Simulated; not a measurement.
# As2H2Cl2, r2SCAN: a self-consistent calculation at fixed positions

Program: an electronic-structure code (development build), plane waves with its own PAW datasets. The cell is a known structure type with other elements put in, at an estimated volume. It was generated, and needn't be a real material.

## Input

Lengths are in Å, energies in eV and positions fractional. Keys for the starting density, mixing and convergence are left out.

```yaml
crystal:
  lattice:
    - [3.62582, 0.0, 0.0]
    - [0.0, 3.62582, 0.0]
    - [0.0, 0.0, 7.434904]
  atoms:
    - { symbol: As, position: [0.0, 0.5, 0.14] }
    - { symbol: As, position: [0.5, 0.0, 0.86] }
    - { symbol: H, position: [0.0, 0.0, 0.0] }
    - { symbol: H, position: [0.5, 0.5, 0.0] }
    - { symbol: Cl, position: [0.0, 0.5, 0.67] }
    - { symbol: Cl, position: [0.5, 0.0, 0.33] }
kpoints:
  mp_grid: { grid: [5, 5, 3], shift: [0.0, 0.0, 0.0] }
magnetization:
  spin_polarized: false
scf:
  occupations: { method: gaussian, width: 0.2374 }
  lower_state_search: "off"
hamiltonian:
  pseudopotentials: { kind: paw }
  xc: r2scan
basis:
  ecutwfc: 500
```

## Result

- Free energy: -11925.6673 eV per cell, -1987.6112 eV per atom (its zero depends on the PAW datasets)
- Energy extrapolated to zero smearing: -11925.6416 eV per cell
- Valence electrons: 46
- k-points at the start of the run: 12
- Spin: not polarised

Electrons near each atom are the smooth valence density's integral over a sphere (radii in Å: As 1.40, H 0.66, Cl 1.28). The spheres may overlap, only waves up to 11 Å⁻¹ are summed, and the values aren't ionic charges.

| Atom | Electrons |
|---|---|
| As 1 | 13.56 |
| As 2 | 13.56 |
| H 3 | 0.58 |
| H 4 | 0.58 |
| Cl 5 | 6.11 |
| Cl 6 | 6.11 |

Long-wave Fourier components of the smooth valence density, as its integral over the cell times exp(-iG·r), in electrons:

| h k l | d, Å | Re | Im |
|---|---|---|---|
| 0 0 1 | 7.435 | 13.3 | 0.00 |
| 0 0 2 | 3.717 | -7.35 | 0.00 |
| 0 1 1 | 3.259 | 0.00 | 9.18 |
| 0 1 -1 | 3.259 | 0.00 | -9.18 |
| 1 0 1 | 3.259 | 0.00 | -9.18 |
| 1 0 -1 | 3.259 | 0.00 | 9.18 |
| 0 1 2 | 2.596 | 0.00 | 22.2 |
| 0 1 -2 | 2.596 | 0.00 | -22.2 |
| 1 0 2 | 2.596 | 0.00 | -22.2 |
| 1 0 -2 | 2.596 | 0.00 | 22.2 |
| 1 1 0 | 2.564 | -22.0 | 0.00 |
| 1 -1 0 | 2.564 | -22.0 | 0.00 |
| 0 0 3 | 2.478 | -9.09 | 0.00 |
| 1 1 1 | 2.424 | -7.55 | 0.00 |

This state isn't known to be the ground state.
